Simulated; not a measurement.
# I6Sc2Cs2, PBE: a self-consistent calculation at fixed positions

Program: an electronic-structure code (development build), plane waves with its own PAW datasets. The cell is a known structure type with other elements put in, then strained and with its atoms displaced. It was generated, and needn't be a real material.

## Input

Lengths are in Å, energies in eV and positions fractional. Keys for the starting density, mixing and convergence are left out.

```yaml
crystal:
  lattice:
    - [8.010971, -0.018502, -0.110407]
    - [-4.021509, 7.018418, -0.018336]
    - [-0.090804, -0.069839, 6.527037]
  atoms:
    - { symbol: I, position: [0.161176, 0.832458, 0.250928] }
    - { symbol: I, position: [0.324287, 0.161888, 0.750745] }
    - { symbol: I, position: [0.16018, 0.321045, 0.258565] }
    - { symbol: I, position: [0.82889, 0.157128, 0.739181] }
    - { symbol: I, position: [0.676675, 0.838859, 0.250992] }
    - { symbol: I, position: [0.835915, 0.674323, 0.74939] }
    - { symbol: Sc, position: [0.995352, 0.99171, 0.002326] }
    - { symbol: Sc, position: [0.003083, 0.992012, 0.48998] }
    - { symbol: Cs, position: [0.338628, 0.657977, 0.757845] }
    - { symbol: Cs, position: [0.66349, 0.329858, 0.266427] }
kpoints:
  mp_grid: { grid: [3, 3, 3], shift: [0.0, 0.0, 0.5] }
magnetization:
  spin_polarized: false
scf:
  occupations: { method: fermi_dirac }
  lower_state_search: "off"
hamiltonian:
  pseudopotentials: { kind: paw }
  xc: pbe
basis:
  ecutwfc: 420
```

## Result

- Free energy: -60702.9422 eV per cell, -6070.2942 eV per atom (its zero depends on the PAW datasets)
- Energy extrapolated to zero smearing: -60702.8645 eV per cell
- Valence electrons: 142
- k-points at the start of the run: 14
- Spin: not polarised

Electrons near each atom are the smooth valence density's integral over a sphere (radii in Å: I 1.40, Sc 1.40, Cs 1.40). The spheres may overlap, only waves up to 11 Å⁻¹ are summed, and the values aren't ionic charges.

| Atom | Electrons |
|---|---|
| I 1 | 15.22 |
| I 2 | 15.21 |
| I 3 | 15.21 |
| I 4 | 15.19 |
| I 5 | 15.23 |
| I 6 | 15.22 |
| Sc 7 | 9.78 |
| Sc 8 | 9.82 |
| Cs 9 | 6.68 |
| Cs 10 | 6.69 |

Long-wave Fourier components of the smooth valence density, as its integral over the cell times exp(-iG·r), in electrons:

| h k l | d, Å | Re | Im |
|---|---|---|---|
| 0 1 0 | 7.008 | 30.6 | 0.97 |
| 1 -1 0 | 6.969 | 30.5 | -0.61 |
| 1 0 0 | 6.939 | 29.7 | 0.87 |
| 0 0 1 | 6.524 | -2.35 | -0.71 |
| 1 0 -1 | 4.837 | 12.1 | 1.23 |
| 0 1 -1 | 4.827 | -12.5 | 2.68 |
| 1 -1 -1 | 4.795 | -12.2 | -0.04 |
| 1 -1 1 | 4.731 | 12.7 | -0.57 |
| 0 1 1 | 4.725 | 12.4 | 1.22 |
| 1 0 1 | 4.673 | -13.6 | -2.43 |
| 1 -2 0 | 4.044 | 0.05 | -1.01 |
| 1 1 0 | 4.027 | 0.10 | 2.24 |
| 2 -1 0 | 4.004 | 0.00 | -1.54 |
| 0 2 0 | 3.504 | -23.6 | 0.18 |

This state isn't known to be the ground state.
